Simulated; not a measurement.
# Ni2Se2, HSE06: a self-consistent calculation at fixed positions

Program: an electronic-structure code (development build), plane waves with its own PAW datasets. The cell is a known structure type with other elements put in, then strained and with its atoms displaced. It was generated, and needn't be a real material.

## Input

Lengths are in Å, energies in eV and positions fractional. Keys for the starting density, mixing and convergence are left out.

```yaml
crystal:
  lattice:
    - [1.884043, 3.2408, -0.009519]
    - [-1.871357, 3.233475, -0.011528]
    - [0.002712, -0.016403, 5.062997]
  atoms:
    - { symbol: Ni, position: [0.000188, 0.054219, 0.013972], spin: 2.0 }
    - { symbol: Ni, position: [0.017299, 0.016422, 0.522232], spin: -2.0 }
    - { symbol: Se, position: [0.277063, 0.369277, 0.208709] }
    - { symbol: Se, position: [0.668273, 0.702738, 0.722004] }
kpoints:
  mp_grid: { grid: [6, 6, 4], shift: [0, 0, 0] }
magnetization:
  spin_polarized: true
scf:
  occupations: { method: fermi_dirac }
hamiltonian:
  pseudopotentials: { kind: paw }
  xc: hse06
basis:
  ecutwfc: 420
```

## Result

- Free energy: -22617.8677 eV per cell, -5654.4669 eV per atom (its zero depends on the PAW datasets)
- Energy extrapolated to zero smearing: -22617.8644 eV per cell
- Valence electrons: 68
- k-points at the start of the run: 76
- Spin: collinear
- Total spin moment of the cell: about 0.0 μB

Electrons near each atom are the smooth valence density's integral over a sphere (radii in Å: Ni 1.38, Se 1.40). The spheres may overlap, only waves up to 11 Å⁻¹ are summed, and the values aren't ionic charges. The spin moments are the program's own, from other spheres that don't overlap.

| Atom | Electrons | Spin moment, μB |
|---|---|---|
| Ni 1 | 17.84 | 1.27 |
| Ni 2 | 17.67 | -1.31 |
| Se 3 | 15.37 | 0.01 |
| Se 4 | 15.28 | 0.00 |

Long-wave Fourier components of the smooth valence density, as its integral over the cell times exp(-iG·r), in electrons:

| h k l | d, Å | Re | Im |
|---|---|---|---|
| 0 0 1 | 5.063 | 1.22 | 1.06 |
| 1 0 0 | 3.254 | 20.4 | -2.87 |
| 0 1 0 | 3.243 | 16.1 | -3.58 |
| 1 1 0 | 3.237 | 12.1 | -6.86 |
| 1 0 -1 | 2.740 | 18.9 | -0.15 |
| 0 1 -1 | 2.736 | 15.2 | -11.1 |
| 1 1 -1 | 2.735 | -15.9 | 1.96 |
| 1 0 1 | 2.735 | -17.7 | -5.36 |
| 0 1 1 | 2.726 | -18.9 | -2.10 |
| 1 1 1 | 2.719 | 14.4 | 1.48 |
| 0 0 2 | 2.531 | 6.69 | -13.7 |
| 1 1 -2 | 2.000 | 28.7 | -5.26 |
| 1 0 -2 | 2.000 | 26.8 | 1.97 |
| 0 1 -2 | 2.000 | 27.6 | -5.26 |

This state isn't known to be the ground state.
